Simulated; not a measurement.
# Th, PBE: a self-consistent calculation at fixed positions

Program: an electronic-structure code (development build), plane waves with its own PAW datasets. The system is an isolated atom, molecule or cluster in a periodic box.

## Input

Lengths are in Å, energies in eV and positions fractional. Keys for the starting density, mixing and convergence are left out.

```yaml
crystal:
  lattice:
    - [8.664259, 0.0, 0.0]
    - [0.0, 9.364578, 0.0]
    - [0.0, 0.0, 5.440706]
  atoms:
    - { symbol: Th, position: [0.162971, 0.68991, 0.644453] }
kpoints:
  mp_grid: { grid: [1, 1, 1], shift: [0.0, 0.0, 0.0] }
magnetization:
  spin_polarized: false
scf:
  occupations: { method: fermi_dirac }
  lower_state_search: "off"
hamiltonian:
  pseudopotentials: { kind: paw }
  xc: pbe
basis:
  ecutwfc: 420
```

## Result

- Free energy: -13228.5409 eV per cell, -13228.5409 eV per atom (its zero depends on the PAW datasets)
- Energy extrapolated to zero smearing: -13228.2874 eV per cell
- Valence electrons: 12
- k-points at the start of the run: 1
- Spin: not polarised

Electrons near each atom are the smooth valence density's integral over a sphere (radii in Å: Th 1.40). The spheres may overlap, only waves up to 11 Å⁻¹ are summed, and the values aren't ionic charges.

| Atom | Electrons |
|---|---|
| Th 1 | 8.38 |

Long-wave Fourier components of the smooth valence density, as its integral over the cell times exp(-iG·r), in electrons:

| h k l | d, Å | Re | Im |
|---|---|---|---|
| 0 1 0 | 9.365 | -3.82 | 9.63 |
| 1 0 0 | 8.664 | 5.25 | -8.63 |
| 1 1 0 | 6.360 | 5.33 | 7.07 |
| 1 -1 0 | 6.360 | -8.73 | -1.49 |
| 0 0 1 | 5.441 | -4.72 | 6.05 |
| 0 1 1 | 4.704 | -3.45 | -5.89 |
| 0 1 -1 | 4.704 | 6.55 | -1.92 |
| 0 2 0 | 4.682 | -5.24 | -4.93 |
| 1 0 1 | 4.608 | 2.36 | 6.26 |
| 1 0 -1 | 4.608 | -6.64 | 0.78 |
| 2 0 0 | 4.332 | -3.07 | -5.94 |
| 1 1 1 | 4.134 | -5.99 | -0.10 |
| 1 1 -1 | 4.134 | 1.55 | -5.79 |
| 1 -1 1 | 4.134 | 4.43 | -4.03 |

This state isn't known to be the ground state.
